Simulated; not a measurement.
# S4Rb2Fe2, PBE: a self-consistent calculation at fixed positions

Program: an electronic-structure code (development build), plane waves with its own PAW datasets. The cell is a known structure type with other elements put in, at an estimated volume. It was generated, and needn't be a real material.

## Input

Lengths are in Å, energies in eV and positions fractional. Keys for the starting density, mixing and convergence are left out.

```yaml
crystal:
  lattice:
    - [0.0, 0.0, 5.42218035]
    - [7.13286867, 0.0, 0.0]
    - [3.56643433, 5.96239771, -2.71109017]
  atoms:
    - { symbol: S, position: [0.0, 0.244, 0.0] }
    - { symbol: S, position: [0.0, 0.756, 0.0] }
    - { symbol: Rb, position: [0.329, 0.671, 0.658] }
    - { symbol: Rb, position: [0.671, 0.329, 0.342] }
    - { symbol: Fe, position: [0.242, 0.0, 0.0], spin: 4, spin_axis: [-0.50002, 0.86602, 0.0] }
    - { symbol: Fe, position: [0.758, 0.0, 0.0], spin: 4, spin_axis: [-0.49998, -0.86604, 0.0] }
    - { symbol: S, position: [0.651, 0.849, 0.302] }
    - { symbol: S, position: [0.349, 0.151, 0.698] }
kpoints:
  mp_grid: { grid: [4, 3, 3], shift: [0.0, 0.0, 0.5] }
magnetization:
  noncollinear: true
  spin_orbit: false
scf:
  occupations: { method: fermi_dirac, width: 0.0764 }
hamiltonian:
  pseudopotentials: { kind: paw }
  xc: pbe
basis:
  ecutwfc: 420
```

## Result

- Free energy: -19110.7336 eV per cell, -2388.8417 eV per atom (its zero depends on the PAW datasets)
- Energy extrapolated to zero smearing: -19110.7315 eV per cell
- Valence electrons: 74
- k-points at the start of the run: 14
- Spin: spinor wavefunctions
- Total spin moment of the cell: about (0.0, 0.0, 0.0) μB

Electrons near each atom are the smooth valence density's integral over a sphere (radii in Å: S 1.32, Rb 1.40, Fe 1.40). The spheres may overlap, only waves up to 11 Å⁻¹ are summed, and the values aren't ionic charges. The spin moments are the program's own, under a smooth weight round each atom that overlaps its neighbours', so an atom can show some of a neighbour's spin and they needn't add up to the total.

| Atom | Electrons | Spin moment (x, y, z), μB |
|---|---|---|
| S 1 | 5.42 | 0.00, 0.00, 0.00 |
| S 2 | 5.42 | 0.00, 0.00, 0.00 |
| Rb 3 | 7.43 | 0.00, 0.00, 0.00 |
| Rb 4 | 7.43 | 0.00, 0.00, 0.00 |
| Fe 5 | 15.93 | 0.00, 2.74, 0.00 |
| Fe 6 | 15.93 | 0.00, -2.74, 0.00 |
| S 7 | 5.35 | 0.00, 0.00, 0.00 |
| S 8 | 5.35 | 0.00, 0.00, 0.00 |

Long-wave Fourier components of the smooth valence density, as its integral over the cell times exp(-iG·r), in electrons:

| h k l | d, Å | Re | Im |
|---|---|---|---|
| 0 1 0 | 6.121 | 28.5 | 0.00 |
| 0 1 1 | 6.121 | 28.5 | 0.00 |
| 0 0 1 | 5.962 | 27.8 | 0.00 |
| 1 0 0 | 4.936 | -0.93 | 0.00 |
| 1 0 -1 | 4.936 | -0.93 | 0.00 |
| 1 1 0 | 4.317 | 5.13 | 0.00 |
| 1 -1 -1 | 4.317 | 5.13 | 0.00 |
| 0 2 1 | 3.566 | 34.6 | 0.00 |
| 1 -1 0 | 3.497 | -1.77 | 0.00 |
| 1 1 1 | 3.497 | -1.77 | 0.00 |
| 1 1 -1 | 3.497 | -1.77 | 0.00 |
| 1 -1 -2 | 3.497 | -1.77 | 0.00 |
| 0 1 2 | 3.472 | 28.1 | 0.00 |
| 0 1 -1 | 3.472 | 28.1 | 0.00 |

This state isn't known to be the ground state.
